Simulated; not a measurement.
# La4O4Se2, r2SCAN: a self-consistent calculation at fixed positions

Program: an electronic-structure code (development build), plane waves with its own PAW datasets. The cell is strained, with displaced atoms. It was generated, and needn't be a real material.

## Input

Lengths are in Å, energies in eV and positions fractional. Keys for the starting density, mixing and convergence are left out.

```yaml
crystal:
  lattice:
    - [6.20279, 3.606106, 0.012792]
    - [-2.091218, 3.647019, 0.003793]
    - [2.063662, 3.638777, 7.495275]
  atoms:
    - { symbol: La, position: [0.014852, 0.345089, 0.291909] }
    - { symbol: La, position: [0.517353, 0.857252, 0.292944] }
    - { symbol: La, position: [0.488553, 0.163315, 0.710004] }
    - { symbol: La, position: [0.983789, 0.652319, 0.704015] }
    - { symbol: O, position: [0.349551, 0.691508, 0.630587] }
    - { symbol: O, position: [0.842154, 0.192012, 0.625782] }
    - { symbol: O, position: [0.144057, 0.824553, 0.375698] }
    - { symbol: O, position: [0.643183, 0.334928, 0.37294] }
    - { symbol: Se, position: [0.985043, 0.009542, 0.005858] }
    - { symbol: Se, position: [0.507926, 0.503799, 0.996244] }
kpoints:
  mp_grid: { grid: [3, 5, 3], shift: [0.0, 0.0, 0.0] }
magnetization:
  spin_polarized: false
scf:
  occupations: { method: gaussian, width: 0.0329 }
  lower_state_search: "off"
hamiltonian:
  pseudopotentials: { kind: paw }
  xc: r2scan
basis:
  ecutwfc: 500
```

## Result

- Free energy: -38312.2686 eV per cell, -3831.2269 eV per atom (its zero depends on the PAW datasets)
- Energy extrapolated to zero smearing: -38312.2686 eV per cell
- Valence electrons: 100
- k-points at the start of the run: 23
- Spin: not polarised

Electrons near each atom are the smooth valence density's integral over a sphere (radii in Å: La 1.40, O 0.95, Se 1.40). The spheres may overlap, only waves up to 11 Å⁻¹ are summed, and the values aren't ionic charges.

| Atom | Electrons |
|---|---|
| La 1 | 8.12 |
| La 2 | 8.12 |
| La 3 | 8.14 |
| La 4 | 8.12 |
| O 5 | 5.66 |
| O 6 | 5.68 |
| O 7 | 5.67 |
| O 8 | 5.66 |
| Se 9 | 15.10 |
| Se 10 | 15.11 |

Long-wave Fourier components of the smooth valence density, as the integral over the cell of the density times exp(-iG·r), in electrons:

| h k l | d, Å | Re | Im |
|---|---|---|---|
| 0 0 1 | 7.487 | 4.37 | -0.09 |
| 1 0 1 | 6.479 | -0.26 | 0.65 |
| 1 0 0 | 6.462 | -0.33 | 2.63 |
| 1 0 2 | 4.104 | 0.75 | -0.08 |
| 1 0 -1 | 4.091 | -0.15 | 2.69 |
| 0 1 1 | 4.049 | 0.14 | -1.86 |
| 0 1 0 | 4.046 | -0.32 | -0.79 |
| 0 0 2 | 3.744 | 5.69 | -0.39 |
| 1 1 1 | 3.637 | 1.39 | 0.23 |
| 1 -1 0 | 3.618 | 4.09 | 0.33 |
| 2 0 1 | 3.587 | 5.20 | 0.45 |
| 1 1 2 | 3.275 | 36.3 | -1.09 |
| 1 1 0 | 3.267 | 30.4 | -0.70 |
| 1 -1 1 | 3.258 | 35.2 | 1.22 |

This state isn't known to be the ground state.
